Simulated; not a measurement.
# Hf2Cd4, HSE06: a self-consistent calculation at fixed positions

Program: an electronic-structure code (development build), plane waves with its own PAW datasets. The cell is a known structure type with other elements put in, at an estimated volume. It was generated, and needn't be a real material.

## Input

Lengths are in Å, energies in eV and positions fractional. Keys for the starting density, mixing and convergence are left out.

```yaml
crystal:
  lattice:
    - [0.0, 4.103437, 4.103437]
    - [4.103437, 0.0, 4.103437]
    - [4.103437, 4.103437, 0.0]
  atoms:
    - { symbol: Hf, position: [0.0, 0.0, 0.0] }
    - { symbol: Hf, position: [0.25, 0.25, 0.25] }
    - { symbol: Cd, position: [0.625, 0.625, 0.625] }
    - { symbol: Cd, position: [0.125, 0.625, 0.625] }
    - { symbol: Cd, position: [0.625, 0.625, 0.125] }
    - { symbol: Cd, position: [0.625, 0.125, 0.625] }
kpoints:
  mp_grid: { grid: [2, 2, 2], shift: [0, 0, 0] }
magnetization:
  spin_polarized: false
scf:
  occupations: { method: fermi_dirac }
hamiltonian:
  pseudopotentials: { kind: paw }
  xc: hse06
basis:
  ecutwfc: 420
```

## Result

The hybrid ran on the mesh above. Its free energy and density were then corrected to a 4×4×4 mesh, by adding the change that a PBE run showed between the two meshes.

- Free energy: -64474.9281 eV per cell, -10745.8214 eV per atom (its zero depends on the PAW datasets)
- Valence electrons: 132
- k-points at the start of the run: 3
- Spin: not polarised

Electrons near each atom are the smooth valence density's integral over a sphere (radii in Å: Hf 1.40, Cd 1.40). The spheres may overlap, only waves up to 11 Å⁻¹ are summed, and the values aren't ionic charges.

| Atom | Electrons |
|---|---|
| Hf 1 | 23.54 |
| Hf 2 | 23.54 |
| Cd 3 | 18.83 |
| Cd 4 | 18.83 |
| Cd 5 | 18.83 |
| Cd 6 | 18.83 |

Long-wave Fourier components of the smooth valence density, as its integral over the cell times exp(-iG·r), in electrons:

| h k l | d, Å | Re | Im |
|---|---|---|---|
| 0 0 1 | 4.738 | -2.18 | 2.18 |
| 0 1 0 | 4.738 | -2.18 | 2.18 |
| 1 0 0 | 4.738 | -2.18 | 2.18 |
| 1 1 1 | 4.738 | -2.18 | -2.18 |
| 0 1 -1 | 2.902 | 33.6 | 0.00 |
| 1 0 -1 | 2.902 | 33.6 | 0.00 |
| 1 1 2 | 2.902 | 33.6 | 0.00 |
| 1 2 1 | 2.902 | 33.6 | 0.00 |
| 1 -1 0 | 2.902 | 33.6 | 0.00 |
| 2 1 1 | 2.902 | 33.6 | 0.00 |
| 0 1 2 | 2.474 | 31.3 | 31.3 |
| 0 2 1 | 2.474 | 31.3 | 31.3 |
| 1 0 2 | 2.474 | 31.3 | 31.3 |
| 1 1 -1 | 2.474 | 31.3 | -31.3 |

This state isn't known to be the ground state.
